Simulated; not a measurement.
# Ir3S4, r2SCAN: a self-consistent calculation at fixed positions

Program: an electronic-structure code (development build), plane waves with its own PAW datasets. The cell is a known structure type with other elements put in, at an estimated volume. It was generated, and needn't be a real material.

## Input

Lengths are in Å, energies in eV and positions fractional. Keys for the starting density, mixing and convergence are left out.

```yaml
crystal:
  lattice:
    - [0.0, 3.49629503, 0.0]
    - [6.10567272, 0.0, 0.0]
    - [-2.86731099, 1.74814701, -5.68245291]
  atoms:
    - { symbol: Ir, position: [0.5, 0.5, 0.0] }
    - { symbol: Ir, position: [0.24, 0.782, 0.52] }
    - { symbol: Ir, position: [0.76, 0.218, 0.48] }
    - { symbol: S, position: [0.866, 0.47, 0.268] }
    - { symbol: S, position: [0.134, 0.53, 0.732] }
    - { symbol: S, position: [0.379, 0.95, 0.242] }
    - { symbol: S, position: [0.621, 0.05, 0.758] }
kpoints:
  mp_grid: { grid: [5, 4, 3], shift: [0.0, 0.5, 0.5] }
magnetization:
  spin_polarized: false
scf:
  occupations: { method: fermi_dirac, width: 0.1402 }
  lower_state_search: "off"
hamiltonian:
  pseudopotentials: { kind: paw }
  xc: r2scan
basis:
  ecutwfc: 500
```

## Result

- Free energy: -39470.5830 eV per cell, -5638.6547 eV per atom (its zero depends on the PAW datasets)
- Energy extrapolated to zero smearing: -39470.4675 eV per cell
- Valence electrons: 75
- k-points at the start of the run: 30
- Spin: not polarised

Electrons near each atom are the smooth valence density's integral over a sphere (radii in Å: Ir 1.40, S 1.32). The spheres may overlap, only waves up to 11 Å⁻¹ are summed, and the values aren't ionic charges.

| Atom | Electrons |
|---|---|
| Ir 1 | 15.97 |
| Ir 2 | 16.05 |
| Ir 3 | 16.05 |
| S 4 | 5.45 |
| S 5 | 5.45 |
| S 6 | 5.50 |
| S 7 | 5.50 |

Long-wave Fourier components of the smooth valence density, as its integral over the cell times exp(-iG·r), in electrons:

| h k l | d, Å | Re | Im |
|---|---|---|---|
| 0 0 1 | 5.683 | -14.8 | 0.00 |
| 0 1 0 | 5.451 | -8.79 | 0.00 |
| 0 1 -1 | 5.305 | -15.9 | 0.00 |
| 1 0 0 | 3.342 | -9.88 | 0.00 |
| 1 0 1 | 3.342 | -9.88 | 0.00 |
| 0 1 1 | 3.267 | -16.1 | 0.00 |
| 0 1 -2 | 3.172 | -11.9 | 0.00 |
| 0 2 -1 | 3.051 | 24.2 | 0.00 |
| 1 1 0 | 3.034 | 24.8 | 0.00 |
| 1 -1 1 | 3.034 | 24.8 | 0.00 |
| 0 0 2 | 2.841 | 18.7 | 0.00 |
| 0 2 0 | 2.725 | -0.16 | 0.00 |
| 1 -1 0 | 2.694 | -15.3 | 0.00 |
| 1 1 1 | 2.694 | -15.3 | 0.00 |

This state isn't known to be the ground state.
